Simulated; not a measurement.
# Sr2Pd2Sn6Ag3SI, PBE: a self-consistent calculation at fixed positions

Program: an electronic-structure code (development build), plane waves with its own PAW datasets. The cell is a stack of two films. It was generated, and needn't be a real material.

## Input

Lengths are in Å, energies in eV and positions fractional. Keys for the starting density, mixing and convergence are left out.

```yaml
crystal:
  lattice:
    - [4.900479, 0.092405, 0.010585]
    - [0.092405, 4.840044, -0.041666]
    - [0.036719, -0.144541, 16.762268]
  atoms:
    - { symbol: Sr, position: [0.940182, 0.990067, 0.203718] }
    - { symbol: Sr, position: [0.489784, 0.443371, 0.544835] }
    - { symbol: Pd, position: [0.472114, 0.47264, 0.117471] }
    - { symbol: Pd, position: [0.974795, 0.986445, 0.432838] }
    - { symbol: Sn, position: [0.437157, 0.981978, 0.053968] }
    - { symbol: Sn, position: [0.941542, 0.484653, 0.392013] }
    - { symbol: Sn, position: [0.935556, 0.542284, 0.049514] }
    - { symbol: Sn, position: [0.459234, 0.021774, 0.379098] }
    - { symbol: Sn, position: [0.513039, 0.499464, 0.260006] }
    - { symbol: Sn, position: [0.024344, 0.994435, 0.593563] }
    - { symbol: Ag, position: [0.38523, 0.267677, 0.855139] }
    - { symbol: Ag, position: [0.258104, 0.761257, 0.754262] }
    - { symbol: Ag, position: [0.920246, 0.632604, 0.895075] }
    - { symbol: S, position: [0.368294, 0.784662, 0.893246] }
    - { symbol: I, position: [0.94788, 0.15415, 0.760615] }
kpoints:
  mp_grid: { grid: [4, 4, 1], shift: [0.5, 0.0, 0.0] }
magnetization:
  spin_polarized: false
scf:
  occupations: { method: fermi_dirac }
  lower_state_search: "off"
hamiltonian:
  pseudopotentials: { kind: paw }
  xc: pbe
basis:
  ecutwfc: 420
```

## Result

- Free energy: -88366.9077 eV per cell, -5891.1272 eV per atom (its zero depends on the PAW datasets)
- Energy extrapolated to zero smearing: -88366.7800 eV per cell
- Valence electrons: 220
- k-points at the start of the run: 8
- Spin: not polarised

Electrons near each atom are the smooth valence density's integral over a sphere (radii in Å: Sr 1.40, Pd 1.40, Sn 1.40, Ag 1.40, S 1.32, I 1.40). The spheres may overlap, only waves up to 11 Å⁻¹ are summed, and the values aren't ionic charges.

| Atom | Electrons |
|---|---|
| Sr 1 | 8.03 |
| Sr 2 | 8.00 |
| Pd 3 | 17.54 |
| Pd 4 | 17.55 |
| Sn 5 | 12.21 |
| Sn 6 | 12.35 |
| Sn 7 | 12.29 |
| Sn 8 | 12.30 |
| Sn 9 | 12.37 |
| Sn 10 | 12.22 |
| Ag 11 | 18.09 |
| Ag 12 | 18.25 |
| Ag 13 | 18.14 |
| S 14 | 5.49 |
| I 15 | 15.25 |

Long-wave Fourier components of the smooth valence density, as its integral over the cell times exp(-iG·r), in electrons:

| h k l | d, Å | Re | Im |
|---|---|---|---|
| 0 0 1 | 16.760 | 16.0 | 6.58 |
| 0 0 2 | 8.380 | -3.12 | 28.8 |
| 0 0 3 | 5.587 | -22.7 | -37.1 |
| 1 0 0 | 4.898 | 10.3 | -15.4 |
| 0 1 0 | 4.837 | -1.96 | 3.66 |
| 1 0 1 | 4.707 | -1.06 | 17.5 |
| 1 0 -1 | 4.695 | -43.4 | -28.5 |
| 0 1 -1 | 4.669 | -29.3 | -5.42 |
| 0 1 1 | 4.626 | -35.1 | 20.0 |
| 1 0 2 | 4.237 | 8.19 | 27.9 |
| 0 1 -2 | 4.221 | -1.20 | 0.55 |
| 1 0 -2 | 4.220 | 8.31 | -1.49 |
| 0 0 4 | 4.190 | -24.7 | -15.9 |
| 0 1 2 | 4.158 | 1.49 | 7.40 |

This state isn't known to be the ground state.
